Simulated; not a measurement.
# YKSe2, PBEsol: a self-consistent calculation at fixed positions

Program: an electronic-structure code (development build), plane waves with its own PAW datasets. The cell is a known structure type with other elements put in, at an estimated volume. It was generated, and needn't be a real material.

## Input

Lengths are in Å, energies in eV and positions fractional. Keys for the starting density, mixing and convergence are left out.

```yaml
crystal:
  lattice:
    - [4.092817, 0.0, 0.0]
    - [-2.046408, 3.544486, 0.0]
    - [0.0, -2.362987, 7.423848]
  atoms:
    - { symbol: "Y", position: [0.5, 0.0, 0.5] }
    - { symbol: K, position: [0.0, 0.0, 0.0] }
    - { symbol: Se, position: [0.23444, 0.46888, 0.70332] }
    - { symbol: Se, position: [0.76556, 0.53112, 0.29668] }
kpoints:
  mp_grid: { grid: [5, 5, 3], shift: [0.0, 0.0, 0.5] }
magnetization:
  spin_polarized: false
scf:
  occupations: { method: fermi_dirac, width: 0.0924 }
  lower_state_search: "off"
hamiltonian:
  pseudopotentials: { kind: paw }
  xc: pbesol
basis:
  ecutwfc: 420
```

## Result

- Free energy: -16166.5659 eV per cell, -4041.6415 eV per atom (its zero depends on the PAW datasets)
- Energy extrapolated to zero smearing: -16166.5659 eV per cell
- Valence electrons: 52
- k-points at the start of the run: 24
- Spin: not polarised

Electrons near each atom are the smooth valence density's integral over a sphere (radii in Å: Y 1.40, K 1.40, Se 1.40). The spheres may overlap, only waves up to 11 Å⁻¹ are summed, and the values aren't ionic charges.

| Atom | Electrons |
|---|---|
| Y 1 | 8.87 |
| K 2 | 7.90 |
| Se 3 | 15.17 |
| Se 4 | 15.17 |

Long-wave Fourier components of the smooth valence density, as its integral over the cell times exp(-iG·r), in electrons:

| h k l | d, Å | Re | Im |
|---|---|---|---|
| 0 0 1 | 7.424 | -10.2 | 0.00 |
| 0 0 2 | 3.712 | -8.25 | 0.00 |
| 1 0 0 | 3.500 | 1.99 | 0.00 |
| 1 -1 0 | 3.500 | 1.99 | 0.00 |
| 0 1 -1 | 3.500 | 1.99 | 0.00 |
| 1 0 -1 | 3.377 | -11.6 | 0.00 |
| 0 1 0 | 3.377 | -11.6 | 0.00 |
| 1 -1 1 | 3.377 | -11.6 | 0.00 |
| 0 1 -2 | 2.990 | 30.4 | 0.00 |
| 1 0 1 | 2.990 | 30.4 | 0.00 |
| 1 -1 -1 | 2.990 | 30.4 | 0.00 |
| 0 1 1 | 2.773 | 9.64 | 0.00 |
| 1 0 -2 | 2.773 | 9.64 | 0.00 |
| 1 -1 2 | 2.773 | 9.64 | 0.00 |

This state isn't known to be the ground state.
